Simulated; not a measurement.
# Ba2WNiO6, a composed functional +U: a self-consistent calculation at fixed positions

Program: an electronic-structure code (development build), plane waves with its own PAW datasets. The cell matches entry 1541639 of the Crystallography Open Database, at 0.975 times its volume per atom.

## Input

Lengths are in Å, energies in eV and positions fractional. Keys for the starting density, mixing and convergence are left out.

```yaml
crystal:
  lattice:
    - [0.0, 3.99786089, 3.99786089]
    - [3.99786089, 0.0, 3.99786089]
    - [3.99786089, 3.99786089, 0.0]
  atoms:
    - { symbol: Ba, position: [0.25, 0.25, 0.25] }
    - { symbol: Ba, position: [0.75, 0.75, 0.75] }
    - { symbol: W, position: [0.0, 0.0, 0.0] }
    - { symbol: Ni, position: [0.5, 0.5, 0.5] }
    - { symbol: O, position: [0.753, 0.247, 0.247] }
    - { symbol: O, position: [0.247, 0.753, 0.247] }
    - { symbol: O, position: [0.247, 0.753, 0.753] }
    - { symbol: O, position: [0.753, 0.247, 0.753] }
    - { symbol: O, position: [0.247, 0.247, 0.753] }
    - { symbol: O, position: [0.753, 0.753, 0.247] }
kpoints:
  mp_grid: { grid: [4, 4, 4], shift: [0.0, 0.0, 0.0] }
magnetization:
  spin_polarized: false
scf:
  occupations: { method: fermi_dirac }
  lower_state_search: "off"
hamiltonian:
  pseudopotentials: { kind: paw }
  xc: { exchange: rpbe, correlation: none }
  hubbard:
    projectors: all-electron-ortho-atomic
    sites:
      - { species: Ni, l: d, u_eff: 1.41 }
      - { species: W, l: d, u_eff: 3.56 }
basis:
  ecutwfc: 420
```

## Result

- Free energy: -31206.2974 eV per cell, -3120.6297 eV per atom (its zero depends on the PAW datasets)
- Energy extrapolated to zero smearing: -31206.2098 eV per cell
- Valence electrons: 88
- k-points at the start of the run: 8
- Spin: not polarised

Electrons near each atom are the smooth valence density's integral over a sphere (radii in Å: Ba 1.40, W 1.40, Ni 1.38, O 0.95). The spheres may overlap, only waves up to 11 Å⁻¹ are summed, and the values aren't ionic charges.

| Atom | Electrons |
|---|---|
| Ba 1 | 7.45 |
| Ba 2 | 7.45 |
| W 3 | 12.99 |
| Ni 4 | 17.91 |
| O 5 | 5.76 |
| O 6 | 5.76 |
| O 7 | 5.76 |
| O 8 | 5.76 |
| O 9 | 5.76 |
| O 10 | 5.76 |

Eigenvalues of the Hubbard occupation matrices (for one spin):

- W 3 5d: 0.37 0.37 0.37 0.40 0.40
- Ni 4 3d: 0.64 0.64 0.98 0.98 0.98

Long-wave Fourier components of the smooth valence density, as its integral over the cell times exp(-iG·r), in electrons:

| h k l | d, Å | Re | Im |
|---|---|---|---|
| 0 0 1 | 4.616 | -4.99 | 0.00 |
| 0 1 0 | 4.616 | -4.99 | 0.00 |
| 1 0 0 | 4.616 | -4.99 | 0.00 |
| 1 1 1 | 4.616 | -4.99 | 0.00 |
| 0 1 1 | 3.998 | 24.0 | 0.00 |
| 1 0 1 | 3.998 | 24.0 | 0.00 |
| 1 1 0 | 3.998 | 24.0 | 0.00 |
| 0 1 -1 | 2.827 | 17.2 | 0.00 |
| 1 0 -1 | 2.827 | 17.2 | 0.00 |
| 1 1 2 | 2.827 | 17.2 | 0.00 |
| 1 2 1 | 2.827 | 17.2 | 0.00 |
| 1 -1 0 | 2.827 | 17.2 | 0.00 |
| 2 1 1 | 2.827 | 17.2 | 0.00 |
| 0 1 2 | 2.411 | -6.81 | 0.00 |

This state isn't known to be the ground state.
